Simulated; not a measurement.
# O2, LC-ωPBE: a self-consistent calculation at fixed positions

Program: an electronic-structure code (development build), plane waves with its own PAW datasets. The cell matches entry 2106431 of the Crystallography Open Database, at 0.989 times its volume per atom.

## Input

Lengths are in Å, energies in eV and positions fractional. Keys for the starting density, mixing and convergence are left out.

```yaml
crystal:
  lattice:
    - [1.41825088, 0.81882603, 3.39608984]
    - [-1.41825088, 0.81882603, 3.39608984]
    - [0.0, -1.63765205, 3.39608984]
  atoms:
    - { symbol: O, position: [0.0577, 0.0577, 0.0577] }
    - { symbol: O, position: [0.9423, 0.9423, 0.9423] }
kpoints:
  mp_grid: { grid: [5, 5, 5], shift: [0, 0, 0] }
magnetization:
  spin_polarized: false
scf:
  occupations: { method: fermi_dirac }
hamiltonian:
  pseudopotentials: { kind: paw }
  xc: lc_wpbe
basis:
  ecutwfc: 420
```

## Result

The hybrid ran on the mesh above. Its free energy and density were then corrected to a 7×7×7 mesh, by adding the change that a PBE run showed between the two meshes.

- Free energy: -1128.5141 eV per cell, -564.2570 eV per atom (its zero depends on the PAW datasets)
- Valence electrons: 12
- k-points at the start of the run: 19
- Spin: not polarised

Electrons near each atom are the smooth valence density's integral over a sphere (radii in Å: O 0.95). The spheres may overlap, only waves up to 11 Å⁻¹ are summed, and the values aren't ionic charges.

| Atom | Electrons |
|---|---|
| O 1 | 5.99 |
| O 2 | 5.99 |

Long-wave Fourier components of the smooth valence density, as its integral over the cell times exp(-iG·r), in electrons:

| h k l | d, Å | Re | Im |
|---|---|---|---|
| 1 1 1 | 3.396 | 4.01 | 0.00 |
| 0 0 1 | 2.388 | 6.51 | 0.00 |
| 0 1 0 | 2.388 | 6.51 | 0.00 |
| 1 0 0 | 2.388 | 6.51 | 0.00 |
| 0 1 1 | 2.213 | 4.81 | 0.00 |
| 1 0 1 | 2.213 | 4.81 | 0.00 |
| 1 1 0 | 2.213 | 4.81 | 0.00 |
| 1 1 2 | 1.768 | 0.48 | 0.00 |
| 1 2 1 | 1.768 | 0.48 | 0.00 |
| 2 1 1 | 1.768 | 0.48 | 0.00 |
| 2 2 2 | 1.698 | -2.87 | 0.00 |
| 2 1 2 | 1.568 | -1.06 | 0.00 |
| 1 2 2 | 1.568 | -1.06 | 0.00 |
| 2 2 1 | 1.568 | -1.06 | 0.00 |

A later search on this cell and these settings reached a state 764 meV per atom lower, so the state above isn't the ground state.
